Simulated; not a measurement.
# BaHSiOs, PBE: a self-consistent calculation at fixed positions

Program: an electronic-structure code (development build), plane waves with its own PAW datasets. The cell is a known structure type with other elements put in, then strained and with its atoms displaced. It was generated, and needn't be a real material.

## Input

Lengths are in Å, energies in eV and positions fractional. Keys for the starting density, mixing and convergence are left out.

```yaml
crystal:
  lattice:
    - [4.304006, -0.081779, 0.085297]
    - [-2.222826, 3.920492, -0.049979]
    - [0.104507, -0.010371, 5.09279]
  atoms:
    - { symbol: Ba, position: [0.999033, 0.027727, 0.015597] }
    - { symbol: H, position: [0.631448, 0.330138, 0.873241] }
    - { symbol: Si, position: [0.378479, 0.718151, 0.446912] }
    - { symbol: Os, position: [0.722734, 0.368796, 0.537313] }
kpoints:
  mp_grid: { grid: [5, 5, 4], shift: [0.0, 0.5, 0.5] }
magnetization:
  spin_polarized: false
scf:
  occupations: { method: fermi_dirac }
  lower_state_search: "off"
hamiltonian:
  pseudopotentials: { kind: paw }
  xc: pbe
basis:
  ecutwfc: 420
```

## Result

- Free energy: -17985.8785 eV per cell, -4496.4696 eV per atom (its zero depends on the PAW datasets)
- Energy extrapolated to zero smearing: -17985.8368 eV per cell
- Valence electrons: 31
- k-points at the start of the run: 50
- Spin: not polarised

Electrons near each atom are the smooth valence density's integral over a sphere (radii in Å: Ba 1.40, H 0.66, Si 1.40, Os 1.40). The spheres may overlap, only waves up to 11 Å⁻¹ are summed, and the values aren't ionic charges.

| Atom | Electrons |
|---|---|
| Ba 1 | 7.40 |
| H 2 | 0.70 |
| Si 3 | 3.29 |
| Os 4 | 14.73 |

Long-wave Fourier components of the smooth valence density, as its integral over the cell times exp(-iG·r), in electrons:

| h k l | d, Å | Re | Im |
|---|---|---|---|
| 0 0 1 | 5.090 | -8.02 | 2.17 |
| 0 1 0 | 3.877 | -3.45 | -8.08 |
| 1 -1 0 | 3.821 | -3.14 | -7.22 |
| 1 0 0 | 3.702 | 1.18 | 10.2 |
| 1 -1 1 | 3.111 | 12.2 | 4.80 |
| 0 1 -1 | 3.089 | 7.30 | 6.53 |
| 0 1 1 | 3.080 | 12.0 | 2.52 |
| 1 0 1 | 3.042 | 2.70 | -8.46 |
| 1 -1 -1 | 3.002 | 6.60 | 7.86 |
| 1 0 -1 | 2.948 | 7.75 | -6.71 |
| 0 0 2 | 2.545 | 9.27 | -2.83 |
| 1 -2 0 | 2.253 | 8.42 | 1.32 |
| 1 1 0 | 2.180 | 6.94 | -3.33 |
| 1 -1 2 | 2.155 | -3.53 | -2.60 |

This state isn't known to be the ground state.
